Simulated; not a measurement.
# Zn16S15, r2SCAN: a self-consistent calculation at fixed positions

Program: an electronic-structure code (development build), plane waves with its own PAW datasets. The cell is a crystal's, with a point defect. It was generated, and needn't be a real material.

## Input

Lengths are in Å, energies in eV and positions fractional. Keys for the starting density, mixing and convergence are left out.

```yaml
crystal:
  lattice:
    - [-5.36592728, 5.36592728, 5.36592728]
    - [5.36592728, -5.36592728, 5.36592728]
    - [5.36592728, 5.36592728, -5.36592728]
  atoms:
    - { symbol: Zn, position: [0.0, 0.0, 0.012045436], spin: 0.25 }
    - { symbol: Zn, position: [0.0, 0.262045436, 0.75], spin: 0.25 }
    - { symbol: Zn, position: [0.0, 0.5, 0.5] }
    - { symbol: Zn, position: [0.0, 0.75, 0.25] }
    - { symbol: Zn, position: [0.262045436, 0.0, 0.75], spin: 0.25 }
    - { symbol: Zn, position: [0.25, 0.25, 0.5] }
    - { symbol: Zn, position: [0.25, 0.5, 0.25] }
    - { symbol: Zn, position: [0.25, 0.75, 0.0] }
    - { symbol: Zn, position: [0.5, 0.0, 0.5] }
    - { symbol: Zn, position: [0.5, 0.25, 0.25] }
    - { symbol: Zn, position: [0.5, 0.5, 0.0] }
    - { symbol: Zn, position: [0.5, 0.75, 0.75] }
    - { symbol: Zn, position: [0.75, 0.0, 0.25] }
    - { symbol: Zn, position: [0.75, 0.25, 0.0] }
    - { symbol: Zn, position: [0.75, 0.5, 0.75] }
    - { symbol: Zn, position: [0.737954564, 0.737954564, 0.487954564], spin: 0.25 }
    - { symbol: S, position: [0.25, 0.25, 0.25] }
    - { symbol: S, position: [0.25, 0.5, 0.0] }
    - { symbol: S, position: [0.25, 0.75, 0.75] }
    - { symbol: S, position: [0.25, 0.0, 0.5] }
    - { symbol: S, position: [0.5, 0.25, 0.0] }
    - { symbol: S, position: [0.5, 0.5, 0.75] }
    - { symbol: S, position: [0.5, 0.75, 0.5] }
    - { symbol: S, position: [0.5, 0.0, 0.25] }
    - { symbol: S, position: [0.75, 0.25, 0.75] }
    - { symbol: S, position: [0.75, 0.5, 0.5] }
    - { symbol: S, position: [0.75, 0.75, 0.25] }
    - { symbol: S, position: [0.75, 0.0, 0.0] }
    - { symbol: S, position: [0.0, 0.25, 0.5] }
    - { symbol: S, position: [0.0, 0.5, 0.25] }
    - { symbol: S, position: [0.0, 0.75, 0.0] }
kpoints:
  mp_grid: { grid: [3, 3, 3], shift: [0.5, 0.5, 0.5] }
magnetization:
  spin_polarized: true
scf:
  occupations: { method: fermi_dirac }
hamiltonian:
  pseudopotentials: { kind: paw }
  xc: r2scan
basis:
  ecutwfc: 500
total_charge: 1
```

## Result

- Free energy: -66831.7102 eV per cell, -2155.8616 eV per atom (its zero depends on the PAW datasets)
- Energy extrapolated to zero smearing: -66831.7002 eV per cell
- Valence electrons: 281
- k-points at the start of the run: 4
- Spin: collinear

Electrons near each atom are the smooth valence density's integral over a sphere (radii in Å: Zn 1.40, S 1.32). The spheres may overlap, only waves up to 11 Å⁻¹ are summed, and the values aren't ionic charges. The spin moments are the program's own, from other spheres that don't overlap.

| Atom | Electrons | Spin moment, μB |
|---|---|---|
| Zn 1 | 11.36 | 0.02 |
| Zn 2 | 11.36 | 0.02 |
| Zn 3 | 11.51 | 0.00 |
| Zn 4 | 11.51 | 0.00 |
| Zn 5 | 11.36 | 0.02 |
| Zn 6 | 11.51 | 0.00 |
| Zn 7 | 11.51 | 0.00 |
| Zn 8 | 11.51 | 0.00 |
| Zn 9 | 11.51 | 0.00 |
| Zn 10 | 11.51 | 0.00 |
| Zn 11 | 11.51 | 0.00 |
| Zn 12 | 11.51 | 0.00 |
| Zn 13 | 11.51 | 0.00 |
| Zn 14 | 11.51 | 0.00 |
| Zn 15 | 11.51 | 0.00 |
| Zn 16 | 11.36 | 0.02 |
| S 17 | 5.49 | 0.01 |
| S 18 | 5.49 | 0.01 |
| S 19 | 5.49 | 0.01 |
| S 20 | 5.49 | 0.01 |
| S 21 | 5.49 | 0.01 |
| S 22 | 5.48 | 0.01 |
| S 23 | 5.49 | 0.01 |
| S 24 | 5.48 | 0.01 |
| S 25 | 5.49 | 0.01 |
| S 26 | 5.49 | 0.01 |
| S 27 | 5.49 | 0.01 |
| S 28 | 5.49 | 0.01 |
| S 29 | 5.49 | 0.01 |
| S 30 | 5.48 | 0.01 |
| S 31 | 5.49 | 0.01 |

Long-wave Fourier components of the smooth valence density, as its integral over the cell times exp(-iG·r), in electrons:

| h k l | d, Å | Re | Im |
|---|---|---|---|
| 0 0 1 | 7.589 | 0.00 | -7.04 |
| 0 1 0 | 7.589 | -7.04 | 0.00 |
| 0 1 -1 | 7.589 | 0.00 | 7.04 |
| 1 0 0 | 7.589 | -7.04 | 0.00 |
| 1 0 -1 | 7.589 | 0.00 | 7.04 |
| 1 -1 0 | 7.589 | -7.04 | 0.00 |
| 1 1 -1 | 5.366 | 0.00 | 7.82 |
| 1 -1 1 | 5.366 | 0.00 | -7.82 |
| 1 -1 -1 | 5.366 | 0.00 | 7.82 |
| 0 1 1 | 4.381 | 1.39 | -5.56 |
| 0 1 -2 | 4.381 | 5.56 | 1.39 |
| 0 2 -1 | 4.381 | 1.39 | 5.56 |
| 1 0 1 | 4.381 | 1.39 | -5.56 |
| 1 0 -2 | 4.381 | 5.56 | 1.39 |

This state isn't known to be the ground state.
